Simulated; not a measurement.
# Fe2Y2S2O2, LDA: a self-consistent calculation at fixed positions

Program: an electronic-structure code (development build), plane waves with its own PAW datasets. The cell is a known structure type with other elements put in, then strained and with its atoms displaced. It was generated, and needn't be a real material.

## Input

Lengths are in Å, energies in eV and positions fractional. Keys for the starting density, mixing and convergence are left out.

```yaml
crystal:
  lattice:
    - [1.873332, 3.319359, 0.031914]
    - [-1.880543, 3.323522, 0.068437]
    - [-0.110477, 0.175254, 11.138135]
  atoms:
    - { symbol: Fe, position: [0.945929, 0.010429, 0.439498], spin: 4, spin_axis: [-0.00992, 0.01573, 0.99983] }
    - { symbol: Fe, position: [0.003257, 0.040858, 0.944519], spin: -4, spin_axis: [-0.00992, 0.01573, 0.99983] }
    - { symbol: "Y", position: [0.383463, 0.32676, 0.710061] }
    - { symbol: "Y", position: [0.712907, 0.62728, 0.195944] }
    - { symbol: S, position: [0.633493, 0.664476, 0.508557] }
    - { symbol: S, position: [0.392065, 0.316059, 0.026194] }
    - { symbol: O, position: [0.053634, 0.011332, 0.284354] }
    - { symbol: O, position: [0.952031, 0.948031, 0.795743] }
kpoints:
  mp_grid: { grid: [6, 6, 2], shift: [0.0, 0.0, 0.0] }
magnetization:
  noncollinear: true
  spin_orbit: false
scf:
  occupations: { method: fermi_dirac }
hamiltonian:
  pseudopotentials: { kind: paw }
  xc: lda
basis:
  ecutwfc: 420
```

## Result

- Free energy: -19187.9749 eV per cell, -2398.4969 eV per atom (its zero depends on the PAW datasets)
- Energy extrapolated to zero smearing: -19187.8725 eV per cell
- Valence electrons: 78
- k-points at the start of the run: 40
- Spin: spinor wavefunctions
- Total spin moment of the cell: about (0.1, -0.1, -5.9) μB

Electrons near each atom are the smooth valence density's integral over a sphere (radii in Å: Fe 1.40, Y 1.40, S 1.32, O 0.95). The spheres may overlap, only waves up to 11 Å⁻¹ are summed, and the values aren't ionic charges. The spin moments are the program's own, under a smooth weight round each atom that overlaps its neighbours', so an atom can show some of a neighbour's spin and they needn't add up to the total.

| Atom | Electrons | Spin moment (x, y, z), μB |
|---|---|---|
| Fe 1 | 16.16 | 0.03, -0.04, -2.63 |
| Fe 2 | 16.21 | 0.03, -0.04, -2.52 |
| Y 3 | 8.92 | 0.00, 0.00, 0.03 |
| Y 4 | 8.87 | 0.00, 0.00, 0.02 |
| S 5 | 5.46 | 0.00, 0.00, -0.17 |
| S 6 | 5.52 | 0.00, 0.00, -0.15 |
| O 7 | 5.71 | 0.00, -0.01, -0.34 |
| O 8 | 5.75 | 0.00, -0.01, -0.33 |

Long-wave Fourier components of the smooth valence density, as its integral over the cell times exp(-iG·r), in electrons:

| h k l | d, Å | Re | Im |
|---|---|---|---|
| 0 0 1 | 11.133 | 1.39 | -0.93 |
| 0 0 2 | 5.566 | 7.00 | 12.9 |
| 0 0 3 | 3.711 | -1.22 | -2.26 |
| 1 1 0 | 3.320 | 25.1 | 1.65 |
| 0 1 0 | 3.270 | 23.2 | -3.80 |
| 1 0 0 | 3.265 | 22.2 | 5.70 |
| 1 1 1 | 3.209 | -11.6 | -1.52 |
| 0 1 1 | 3.165 | 6.61 | -3.61 |
| 1 1 -1 | 3.155 | 10.9 | -2.92 |
| 1 0 -1 | 3.135 | -5.46 | -1.60 |
| 1 0 1 | 3.131 | 8.22 | -6.86 |
| 0 1 -1 | 3.110 | -7.01 | -4.46 |
| 1 1 2 | 2.891 | 10.6 | 18.6 |
| 0 1 2 | 2.860 | 12.7 | 19.7 |

This state isn't known to be the ground state.
